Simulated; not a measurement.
# As4B2Rb6, PBE: a self-consistent calculation at fixed positions

Program: an electronic-structure code (development build), plane waves with its own PAW datasets. The cell is disordered. It was generated, and needn't be a real material.

## Input

Lengths are in Å, energies in eV and positions fractional. Keys for the starting density, mixing and convergence are left out.

```yaml
crystal:
  lattice:
    - [8.025702, 1.325198, 1.549866]
    - [0.640098, 7.447682, 0.232097]
    - [0.769219, -0.0497, 7.255798]
  atoms:
    - { symbol: As, position: [0.55994, 0.116916, 0.737868] }
    - { symbol: As, position: [0.214017, 0.584655, 0.708561] }
    - { symbol: As, position: [0.649295, 0.529858, 0.469211] }
    - { symbol: As, position: [0.635765, 0.756116, 0.740671] }
    - { symbol: B, position: [0.48325, 0.157582, 0.432493] }
    - { symbol: B, position: [0.635772, 0.869408, 0.425416] }
    - { symbol: Rb, position: [0.158377, 0.172268, 0.761672] }
    - { symbol: Rb, position: [0.870604, 0.851048, 0.989244] }
    - { symbol: Rb, position: [0.385334, 0.889323, 0.186543] }
    - { symbol: Rb, position: [0.088858, 0.55336, 0.33233] }
    - { symbol: Rb, position: [0.907052, 0.122159, 0.40561] }
    - { symbol: Rb, position: [0.580802, 0.369651, 0.074589] }
kpoints:
  mp_grid: { grid: [3, 3, 3], shift: [0.5, 0.5, 0.0] }
magnetization:
  spin_polarized: false
scf:
  occupations: { method: gaussian, width: 0.0244 }
  lower_state_search: "off"
hamiltonian:
  pseudopotentials: { kind: paw }
  xc: pbe
basis:
  ecutwfc: 420
```

## Result

- Free energy: -39334.5444 eV per cell, -3277.8787 eV per atom (its zero depends on the PAW datasets)
- Energy extrapolated to zero smearing: -39334.5432 eV per cell
- Valence electrons: 120
- k-points at the start of the run: 14
- Spin: not polarised

Electrons near each atom are the smooth valence density's integral over a sphere (radii in Å: As 1.40, B 1.15, Rb 1.40). The spheres may overlap, only waves up to 11 Å⁻¹ are summed, and the values aren't ionic charges.

| Atom | Electrons |
|---|---|
| As 1 | 13.90 |
| As 2 | 13.72 |
| As 3 | 13.77 |
| As 4 | 13.92 |
| B 5 | 2.20 |
| B 6 | 2.25 |
| Rb 7 | 7.50 |
| Rb 8 | 7.49 |
| Rb 9 | 7.48 |
| Rb 10 | 7.47 |
| Rb 11 | 7.50 |
| Rb 12 | 7.48 |

Long-wave Fourier components of the smooth valence density, as the integral over the cell of the density times exp(-iG·r), in electrons:

| h k l | d, Å | Re | Im |
|---|---|---|---|
| 1 0 0 | 7.681 | -22.1 | 12.9 |
| 0 1 0 | 7.239 | -4.70 | 10.0 |
| 0 0 1 | 6.983 | -16.2 | 23.3 |
| 1 0 1 | 6.119 | 4.40 | -16.7 |
| 1 1 0 | 6.078 | -7.34 | 6.90 |
| 0 1 -1 | 5.132 | 17.0 | -2.73 |
| 1 1 1 | 5.099 | -14.5 | -6.57 |
| 0 1 1 | 4.926 | 9.21 | 4.79 |
| 1 -1 0 | 4.714 | -0.17 | 5.85 |
| 1 0 -1 | 4.555 | -0.16 | 6.03 |
| 1 -1 1 | 4.338 | -11.4 | -2.47 |
| 1 1 -1 | 4.200 | 10.4 | 24.2 |
| 2 0 1 | 3.869 | 31.2 | 5.02 |
| 2 0 0 | 3.841 | -0.26 | -35.3 |

This state isn't known to be the ground state.
